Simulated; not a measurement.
# Se4As4Li3Sr, r2SCAN: a self-consistent calculation at fixed positions

Program: an electronic-structure code (development build), plane waves with its own PAW datasets. The cell is a crystal's, with a point defect. It was generated, and needn't be a real material.

## Input

Lengths are in Å, energies in eV and positions fractional. Keys for the starting density, mixing and convergence are left out.

```yaml
crystal:
  lattice:
    - [3.786685, -0.022181, -0.013604]
    - [-0.022184, 3.790086, -0.001126]
    - [-0.05948, -0.004922, 16.391401]
  atoms:
    - { symbol: Se, position: [0.269873, 0.741016, 0.176582] }
    - { symbol: Se, position: [0.273678, 0.842058, 0.691403] }
    - { symbol: Se, position: [0.748653, 0.246946, 0.807372] }
    - { symbol: Se, position: [0.788236, 0.213647, 0.312256] }
    - { symbol: As, position: [0.239746, 0.296361, 0.01694] }
    - { symbol: As, position: [0.258146, 0.247902, 0.492228] }
    - { symbol: As, position: [0.771543, 0.743586, 0.993165] }
    - { symbol: As, position: [0.748089, 0.777333, 0.490035] }
    - { symbol: Li, position: [0.247553, 0.710483, 0.366198] }
    - { symbol: Li, position: [0.216792, 0.707286, 0.857388] }
    - { symbol: Sr, position: [0.707989, 0.255245, 0.633059] }
    - { symbol: Li, position: [0.762134, 0.252245, 0.135431] }
kpoints:
  mp_grid: { grid: [5, 5, 2], shift: [0.0, 0.0, 0.0] }
magnetization:
  spin_polarized: false
scf:
  occupations: { method: fermi_dirac }
  lower_state_search: "off"
hamiltonian:
  pseudopotentials: { kind: paw }
  xc: r2scan
basis:
  ecutwfc: 500
```

## Result

- Free energy: -45544.1657 eV per cell, -3795.3471 eV per atom (its zero depends on the PAW datasets)
- Energy extrapolated to zero smearing: -45544.0227 eV per cell
- Valence electrons: 143
- k-points at the start of the run: 26
- Spin: not polarised

Electrons near each atom are the smooth valence density's integral over a sphere (radii in Å: Se 1.40, As 1.40, Li 1.40, Sr 1.40). The spheres may overlap, only waves up to 11 Å⁻¹ are summed, and the values aren't ionic charges.

| Atom | Electrons |
|---|---|
| Se 1 | 14.77 |
| Se 2 | 15.18 |
| Se 3 | 14.88 |
| Se 4 | 14.76 |
| As 5 | 13.93 |
| As 6 | 14.04 |
| As 7 | 13.91 |
| As 8 | 14.05 |
| Li 9 | 2.67 |
| Li 10 | 2.62 |
| Sr 11 | 8.44 |
| Li 12 | 2.72 |

Long-wave Fourier components of the smooth valence density, as its integral over the cell times exp(-iG·r), in electrons:

| h k l | d, Å | Re | Im |
|---|---|---|---|
| 0 0 1 | 16.391 | -3.85 | 3.28 |
| 0 0 2 | 8.195 | 11.1 | -6.30 |
| 0 0 3 | 5.464 | 2.79 | -8.82 |
| 0 0 4 | 4.098 | 32.5 | 2.38 |
| 0 1 0 | 3.790 | 6.22 | -5.42 |
| 1 0 0 | 3.786 | 0.08 | 3.55 |
| 1 0 -1 | 3.695 | 7.29 | 0.54 |
| 0 1 -1 | 3.693 | -12.4 | 0.54 |
| 0 1 1 | 3.692 | -6.32 | 9.68 |
| 1 0 1 | 3.683 | -0.93 | -7.54 |
| 1 0 -2 | 3.447 | 27.4 | -7.20 |
| 0 1 -2 | 3.441 | -25.2 | 4.95 |
| 0 1 2 | 3.439 | 9.76 | 1.45 |
| 1 0 2 | 3.428 | -23.9 | 4.58 |

This state isn't known to be the ground state.
